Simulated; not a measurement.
# KF8B2, PBE: a self-consistent calculation at fixed positions

Program: an electronic-structure code (development build), plane waves with its own PAW datasets. The cell is disordered. It was generated, and needn't be a real material.

## Input

Lengths are in Å, energies in eV and positions fractional. Keys for the starting density, mixing and convergence are left out.

```yaml
crystal:
  lattice:
    - [5.452007, 0.525793, 0.386581]
    - [-0.248832, 5.236737, -0.117827]
    - [0.803743, 0.273671, 5.333635]
  atoms:
    - { symbol: K, position: [0.15911, 0.375888, 0.44889] }
    - { symbol: F, position: [0.638139, 0.138281, 0.115261] }
    - { symbol: F, position: [0.73891, 0.68824, 0.275909] }
    - { symbol: F, position: [0.095779, 0.111917, 0.968966] }
    - { symbol: F, position: [0.597443, 0.756435, 0.984291] }
    - { symbol: F, position: [0.559604, 0.596354, 0.67971] }
    - { symbol: F, position: [0.44075, 0.861573, 0.472075] }
    - { symbol: F, position: [0.878161, 0.888989, 0.499798] }
    - { symbol: F, position: [0.278779, 0.879665, 0.174473] }
    - { symbol: B, position: [0.051464, 0.708108, 0.96095] }
    - { symbol: B, position: [0.570257, 0.084407, 0.743436] }
kpoints:
  mp_grid: { grid: [4, 4, 4], shift: [0.0, 0.0, 0.0] }
magnetization:
  spin_polarized: false
scf:
  occupations: { method: fermi_dirac, width: 0.0266 }
  lower_state_search: "off"
hamiltonian:
  pseudopotentials: { kind: paw }
  xc: pbe
basis:
  ecutwfc: 420
```

## Result

- Free energy: -8292.4271 eV per cell, -753.8570 eV per atom (its zero depends on the PAW datasets)
- Energy extrapolated to zero smearing: -8292.4125 eV per cell
- Valence electrons: 71
- k-points at the start of the run: 36
- Spin: not polarised

Electrons near each atom are the smooth valence density's integral over a sphere (radii in Å: K 1.40, F 0.96, B 1.15). The spheres may overlap, only waves up to 11 Å⁻¹ are summed, and the values aren't ionic charges.

| Atom | Electrons |
|---|---|
| K 1 | 7.79 |
| F 2 | 6.49 |
| F 3 | 6.47 |
| F 4 | 6.51 |
| F 5 | 6.45 |
| F 6 | 6.46 |
| F 7 | 6.47 |
| F 8 | 6.50 |
| F 9 | 6.49 |
| B 10 | 1.78 |
| B 11 | 1.69 |

Long-wave Fourier components of the smooth valence density, as its integral over the cell times exp(-iG·r), in electrons:

| h k l | d, Å | Re | Im |
|---|---|---|---|
| 1 0 0 | 5.349 | -9.03 | 3.78 |
| 0 0 1 | 5.266 | -0.88 | -9.57 |
| 0 1 0 | 5.238 | 11.6 | 16.2 |
| 1 0 1 | 4.253 | -1.99 | -0.35 |
| 1 1 0 | 3.826 | -7.57 | -12.7 |
| 0 1 1 | 3.735 | 9.99 | -10.8 |
| 0 1 -1 | 3.693 | 4.33 | 1.10 |
| 1 -1 0 | 3.664 | 9.45 | 9.06 |
| 1 0 -1 | 3.395 | -1.26 | 2.51 |
| 1 1 1 | 3.374 | 6.99 | 0.00 |
| 1 -1 1 | 3.233 | -7.34 | 2.59 |
| 1 1 -1 | 2.876 | 4.26 | -10.8 |
| 1 -1 -1 | 2.823 | 0.70 | -12.4 |
| 2 0 0 | 2.674 | -0.25 | -13.5 |

This state isn't known to be the ground state.
